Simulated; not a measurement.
# Ni2Sb4, PBE with spin-orbit coupling: a self-consistent calculation at fixed positions

Program: an electronic-structure code (development build), plane waves with its own PAW datasets. The cell is strained, with displaced atoms. It was generated, and needn't be a real material.

## Input

Lengths are in Å, energies in eV and positions fractional. Keys for the starting density, mixing and convergence are left out.

```yaml
crystal:
  lattice:
    - [5.178312, -0.022719, -0.012208]
    - [-0.027692, 6.215366, 0.01949]
    - [-0.008198, 0.010737, 3.445899]
  atoms:
    - { symbol: Ni, position: [0.008806, 0.996992, 0.997458] }
    - { symbol: Ni, position: [0.503672, 0.497726, 0.505334] }
    - { symbol: Sb, position: [0.225736, 0.35725, 0.015199] }
    - { symbol: Sb, position: [0.789542, 0.633289, 0.018321] }
    - { symbol: Sb, position: [0.704481, 0.120497, 0.493175] }
    - { symbol: Sb, position: [0.29307, 0.882004, 0.486638] }
kpoints:
  mp_grid: { grid: [4, 3, 5], shift: [0.5, 0.0, 0.5] }
magnetization:
  noncollinear: true
  spin_orbit: true
scf:
  occupations: { method: fermi_dirac, width: 0.0843 }
hamiltonian:
  pseudopotentials: { kind: paw_fr }
  xc: pbe
basis:
  ecutwfc: 420
```

## Result

- Free energy: -37627.1214 eV per cell, -6271.1869 eV per atom (its zero depends on the PAW datasets)
- Energy extrapolated to zero smearing: -37627.0840 eV per cell
- Valence electrons: 96
- k-points at the start of the run: 30
- Spin: spinor wavefunctions, with every site's spin moment under 0.01 μB

Electrons near each atom are the smooth valence density's integral over a sphere (radii in Å: Ni 1.38, Sb 1.40). The spheres may overlap, only waves up to 11 Å⁻¹ are summed, and the values aren't ionic charges.

| Atom | Electrons |
|---|---|
| Ni 1 | 18.33 |
| Ni 2 | 18.26 |
| Sb 3 | 13.34 |
| Sb 4 | 13.32 |
| Sb 5 | 13.39 |
| Sb 6 | 13.42 |

Long-wave Fourier components of the smooth valence density, as its integral over the cell times exp(-iG·r), in electrons:

| h k l | d, Å | Re | Im |
|---|---|---|---|
| 0 1 0 | 6.215 | 2.20 | -0.57 |
| 1 0 0 | 5.178 | -1.86 | -0.81 |
| 1 -1 0 | 3.996 | 25.3 | -3.03 |
| 1 1 0 | 3.961 | 21.4 | -0.35 |
| 0 0 1 | 3.446 | -0.06 | -2.60 |
| 0 2 0 | 3.107 | 26.1 | 0.73 |
| 0 1 1 | 3.022 | 3.20 | 0.37 |
| 0 1 -1 | 3.006 | 2.56 | 0.07 |
| 1 0 -1 | 2.875 | 35.0 | -0.92 |
| 1 0 1 | 2.862 | 34.6 | -1.52 |
| 1 -2 0 | 2.675 | -31.6 | 0.81 |
| 1 2 0 | 2.654 | 29.8 | -0.25 |
| 1 -1 -1 | 2.619 | 23.4 | -1.47 |
| 1 1 1 | 2.600 | -21.0 | 1.49 |

This state isn't known to be the ground state.
